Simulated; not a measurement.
# CdCrF6, a composed functional: a self-consistent calculation at fixed positions

Program: an electronic-structure code (development build), plane waves with its own PAW datasets. The cell is strained, with displaced atoms. It was generated, and needn't be a real material.

## Input

Lengths are in Å, energies in eV and positions fractional. Keys for the starting density, mixing and convergence are left out.

```yaml
crystal:
  lattice:
    - [2.603672, 4.523283, 0.034457]
    - [-2.558767, 4.497357, -0.060907]
    - [0.072078, -3.020819, 4.729869]
  atoms:
    - { symbol: Cd, position: [0.511976, 0.476404, 0.557544] }
    - { symbol: Cr, position: [0.014014, 0.019287, 0.048132] }
    - { symbol: F, position: [0.241511, 0.605145, 0.777871] }
    - { symbol: F, position: [0.905367, 0.183954, 0.742005] }
    - { symbol: F, position: [0.598938, 0.924613, 0.762531] }
    - { symbol: F, position: [0.765273, 0.382253, 0.23121] }
    - { symbol: F, position: [0.082006, 0.855158, 0.255865] }
    - { symbol: F, position: [0.373476, 0.088484, 0.234289] }
kpoints:
  mp_grid: { grid: [4, 4, 4], shift: [0.5, 0.5, 0.5] }
magnetization:
  spin_polarized: false
scf:
  occupations: { method: fermi_dirac }
  lower_state_search: "off"
hamiltonian:
  pseudopotentials: { kind: paw }
  xc: { exchange: r2scan, correlation: pbesol }
total_charge: -1
basis:
  ecutwfc: 500
```

## Result

- Free energy: -16526.3926 eV per cell, -2065.7991 eV per atom (its zero depends on the PAW datasets)
- Energy extrapolated to zero smearing: -16526.2672 eV per cell
- Valence electrons: 77
- k-points at the start of the run: 32
- Spin: not polarised

Electrons near each atom are the smooth valence density's integral over a sphere (radii in Å: Cd 1.40, Cr 1.40, F 0.96). The spheres may overlap, only waves up to 11 Å⁻¹ are summed, and the values aren't ionic charges.

| Atom | Electrons |
|---|---|
| Cd 1 | 18.95 |
| Cr 2 | 15.62 |
| F 3 | 6.82 |
| F 4 | 6.82 |
| F 5 | 6.75 |
| F 6 | 6.81 |
| F 7 | 6.93 |
| F 8 | 6.83 |

Long-wave Fourier components of the smooth valence density, as its integral over the cell times exp(-iG·r), in electrons:

| h k l | d, Å | Re | Im |
|---|---|---|---|
| 0 0 1 | 4.719 | -2.12 | 2.58 |
| 1 0 0 | 4.324 | -3.02 | -0.14 |
| 1 1 -1 | 4.305 | 2.77 | -4.57 |
| 0 1 0 | 4.211 | 2.84 | -5.32 |
| 0 1 -1 | 3.834 | 26.4 | 10.8 |
| 1 1 0 | 3.793 | 31.2 | -2.40 |
| 1 0 -1 | 3.747 | 25.7 | 7.09 |
| 1 0 1 | 2.822 | 17.0 | -10.4 |
| 1 1 -2 | 2.792 | 15.4 | 13.6 |
| 0 1 1 | 2.726 | 16.7 | -7.22 |
| 2 1 -1 | 2.609 | 8.87 | 3.29 |
| 1 2 -1 | 2.586 | 0.77 | 8.30 |
| 1 -1 0 | 2.580 | 9.54 | -2.40 |
| 0 1 -2 | 2.429 | -3.06 | -3.10 |

This state isn't known to be the ground state.
